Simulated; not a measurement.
# PdNd3, PBE: a self-consistent calculation at fixed positions

Program: an electronic-structure code (development build), plane waves with its own PAW datasets. The cell is a known structure type with other elements put in, at an estimated volume. It was generated, and needn't be a real material.

## Input

Lengths are in Å, energies in eV and positions fractional. Keys for the starting density, mixing and convergence are left out.

```yaml
crystal:
  lattice:
    - [4.82050686, 0.0, 0.0]
    - [0.0, 4.82050686, 0.0]
    - [0.0, 0.0, 4.82050686]
  atoms:
    - { symbol: Pd, position: [0.0, 0.0, 0.0], spin: 1.0 }
    - { symbol: Nd, position: [0.0, 0.5, 0.5], spin: -3.0 }
    - { symbol: Nd, position: [0.5, 0.0, 0.5], spin: 3.0 }
    - { symbol: Nd, position: [0.5, 0.5, 0.0], spin: -3.0 }
kpoints:
  mp_grid: { grid: [4, 4, 4], shift: [0.5, 0.5, 0.5] }
magnetization:
  spin_polarized: true
scf:
  occupations: { method: gaussian, width: 0.0221 }
hamiltonian:
  pseudopotentials: { kind: paw }
  xc: pbe
basis:
  ecutwfc: 420
```

## Result

- Free energy: -28966.4717 eV per cell, -7241.6179 eV per atom (its zero depends on the PAW datasets)
- Energy extrapolated to zero smearing: -28966.4709 eV per cell
- Valence electrons: 60
- k-points at the start of the run: 32 (the crystal's symmetry wasn't imposed)
- Spin: collinear
- Total spin moment of the cell: about -13.2 μB

Electrons near each atom are the smooth valence density's integral over a sphere (radii in Å: Pd 1.40, Nd 1.40). The spheres may overlap, only waves up to 11 Å⁻¹ are summed, and the values aren't ionic charges. The spin moments are the program's own, from other spheres that don't overlap.

| Atom | Electrons | Spin moment, μB |
|---|---|---|
| Pd 1 | 17.14 | -0.14 |
| Nd 2 | 11.67 | -3.88 |
| Nd 3 | 11.68 | -3.91 |
| Nd 4 | 11.67 | -3.89 |

Long-wave Fourier components of the smooth valence density, as its integral over the cell times exp(-iG·r), in electrons:

| h k l | d, Å | Re | Im |
|---|---|---|---|
| 0 0 1 | 4.821 | 5.03 | 0.00 |
| 0 1 0 | 4.821 | 5.04 | 0.00 |
| 1 0 0 | 4.821 | 5.02 | 0.00 |
| 0 1 1 | 3.409 | 5.25 | 0.00 |
| 0 1 -1 | 3.409 | 5.25 | 0.00 |
| 1 0 1 | 3.409 | 5.27 | 0.00 |
| 1 0 -1 | 3.409 | 5.27 | 0.00 |
| 1 1 0 | 3.409 | 5.26 | 0.00 |
| 1 -1 0 | 3.409 | 5.26 | 0.00 |
| 1 1 1 | 2.783 | 28.8 | 0.00 |
| 1 1 -1 | 2.783 | 28.8 | 0.00 |
| 1 -1 1 | 2.783 | 28.8 | 0.00 |
| 1 -1 -1 | 2.783 | 28.8 | 0.00 |
| 0 0 2 | 2.410 | 23.7 | 0.00 |

This state isn't known to be the ground state. An open f shell has many self-consistent states, and a run often ends in a higher one.
